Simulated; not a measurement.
# V3O8Ca2, r2SCAN: a self-consistent calculation at fixed positions

Program: an electronic-structure code (development build), plane waves with its own PAW datasets. The cell is a known structure type with other elements put in, at an estimated volume. It was generated, and needn't be a real material.

## Input

Lengths are in Å, energies in eV and positions fractional. Keys for the starting density, mixing and convergence are left out.

```yaml
crystal:
  lattice:
    - [0.0, 5.81284085, 0.0]
    - [5.47108445, -2.90642042, 0.0]
    - [1.65747924, 0.0, -4.62153078]
  atoms:
    - { symbol: V, position: [0.25914, 0.0, 0.0] }
    - { symbol: V, position: [0.74086, 0.0, 0.0] }
    - { symbol: O, position: [0.60385, 0.2077, 0.03742] }
    - { symbol: O, position: [0.39615, 0.7923, 0.96258] }
    - { symbol: Ca, position: [0.72442, 0.44884, 0.33407] }
    - { symbol: Ca, position: [0.27558, 0.55116, 0.66593] }
    - { symbol: V, position: [0.0, 0.0, 0.5] }
    - { symbol: O, position: [0.32217, 0.20118, 0.60829] }
    - { symbol: O, position: [0.12099, 0.79882, 0.39171] }
    - { symbol: O, position: [0.67783, 0.79882, 0.39171] }
    - { symbol: O, position: [0.87901, 0.20118, 0.60829] }
    - { symbol: O, position: [0.09726, 0.19452, 0.09798] }
    - { symbol: O, position: [0.90274, 0.80548, 0.90202] }
kpoints:
  mp_grid: { grid: [4, 4, 4], shift: [0.0, 0.5, 0.0] }
magnetization:
  spin_polarized: false
scf:
  occupations: { method: fermi_dirac }
  lower_state_search: "off"
hamiltonian:
  pseudopotentials: { kind: paw }
  xc: r2scan
basis:
  ecutwfc: 500
```

## Result

- Free energy: -16959.1826 eV per cell, -1304.5525 eV per atom (its zero depends on the PAW datasets)
- Energy extrapolated to zero smearing: -16959.0199 eV per cell
- Valence electrons: 107
- k-points at the start of the run: 22
- Spin: not polarised

Electrons near each atom are the smooth valence density's integral over a sphere (radii in Å: V 1.40, O 0.95, Ca 1.40). The spheres may overlap, only waves up to 11 Å⁻¹ are summed, and the values aren't ionic charges.

| Atom | Electrons |
|---|---|
| V 1 | 13.75 |
| V 2 | 13.75 |
| O 3 | 5.80 |
| O 4 | 5.80 |
| Ca 5 | 8.66 |
| Ca 6 | 8.66 |
| V 7 | 13.86 |
| O 8 | 5.83 |
| O 9 | 5.83 |
| O 10 | 5.83 |
| O 11 | 5.83 |
| O 12 | 5.82 |
| O 13 | 5.82 |

Long-wave Fourier components of the smooth valence density, as its integral over the cell times exp(-iG·r), in electrons:

| h k l | d, Å | Re | Im |
|---|---|---|---|
| 0 1 0 | 5.150 | 30.7 | 0.00 |
| 1 -1 0 | 5.062 | 10.3 | 0.00 |
| 1 0 0 | 5.062 | 10.3 | 0.00 |
| 0 0 1 | 4.622 | 5.24 | 0.00 |
| 0 1 1 | 4.220 | 18.1 | 0.00 |
| 1 -1 -1 | 3.736 | -1.93 | 0.00 |
| 1 0 1 | 3.736 | -1.93 | 0.00 |
| 1 0 -1 | 3.162 | -21.1 | 0.00 |
| 1 -1 1 | 3.162 | -21.1 | 0.00 |
| 0 1 -1 | 2.976 | 13.2 | 0.00 |
| 1 1 0 | 2.956 | 12.3 | 0.00 |
| 1 -2 0 | 2.956 | 12.3 | 0.00 |
| 2 -1 0 | 2.906 | 4.25 | 0.00 |
| 1 1 1 | 2.902 | -18.8 | 0.00 |

This state isn't known to be the ground state.
